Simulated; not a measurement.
# SnMnRh2, PBE: a self-consistent calculation at fixed positions

Program: an electronic-structure code (development build), plane waves with its own PAW datasets. The cell is a known structure type with other elements put in, at an estimated volume. It was generated, and needn't be a real material.

## Input

Lengths are in Å, energies in eV and positions fractional. Keys for the starting density, mixing and convergence are left out.

```yaml
crystal:
  lattice:
    - [0.0, 3.06766731, 3.06766731]
    - [3.06766731, 0.0, 3.06766731]
    - [3.06766731, 3.06766731, 0.0]
  atoms:
    - { symbol: Sn, position: [0.5, 0.5, 0.5] }
    - { symbol: Mn, position: [0.0, 0.0, 0.0], spin: 1.05, spin_axis: [1.0, 0.0, 0.0] }
    - { symbol: Rh, position: [0.25, 0.25, 0.25], spin: -1.36, spin_axis: [-0.5, 0.86602, 0.0] }
    - { symbol: Rh, position: [0.75, 0.75, 0.75], spin: -2.0, spin_axis: [-0.49999, -0.86603, 0.0] }
kpoints:
  mp_grid: { grid: [5, 5, 5], shift: [0.0, 0.0, 0.0] }
magnetization:
  noncollinear: true
  spin_orbit: false
scf:
  occupations: { method: fermi_dirac }
hamiltonian:
  pseudopotentials: { kind: paw }
  xc: pbe
basis:
  ecutwfc: 420
```

## Result

- Free energy: -22730.2602 eV per cell, -5682.5651 eV per atom (its zero depends on the PAW datasets)
- Valence electrons: 63
- Spin: spinor wavefunctions
- Total spin moment of the cell: about (4.6, 0.2, 0.0) μB

Electrons near each atom are the smooth valence density's integral over a sphere (radii in Å: Sn 1.40, Mn 1.40, Rh 1.40). The spheres may overlap, only waves up to 11 Å⁻¹ are summed, and the values aren't ionic charges. The spin moments are the program's own, under a smooth weight round each atom that overlaps its neighbours', so an atom can show some of a neighbour's spin and they needn't add up to the total.

| Atom | Electrons | Spin moment (x, y, z), μB |
|---|---|---|
| Sn 1 | 12.66 | 0.01, 0.00, 0.00 |
| Mn 2 | 14.51 | 3.46, 0.14, 0.00 |
| Rh 3 | 16.51 | 0.40, 0.02, 0.00 |
| Rh 4 | 16.51 | 0.40, 0.02, 0.00 |

Long-wave Fourier components of the smooth valence density, as its integral over the cell times exp(-iG·r), in electrons:

| h k l | d, Å | Re | Im |
|---|---|---|---|
| 0 0 1 | 3.542 | 2.10 | 0.00 |
| 0 1 0 | 3.542 | 2.10 | 0.00 |
| 1 0 0 | 3.542 | 2.10 | 0.00 |
| 1 1 1 | 3.542 | 2.10 | 0.00 |
| 0 1 1 | 3.068 | -3.05 | 0.00 |
| 1 0 1 | 3.068 | -3.05 | 0.00 |
| 1 1 0 | 3.068 | -3.05 | 0.00 |
| 0 1 -1 | 2.169 | 28.9 | 0.00 |
| 1 0 -1 | 2.169 | 28.9 | 0.00 |
| 1 1 2 | 2.169 | 28.9 | 0.00 |
| 1 2 1 | 2.169 | 28.9 | 0.00 |
| 1 -1 0 | 2.169 | 28.9 | 0.00 |
| 2 1 1 | 2.169 | 28.9 | 0.00 |
| 0 1 2 | 1.850 | 2.24 | 0.00 |

This state isn't known to be the ground state.
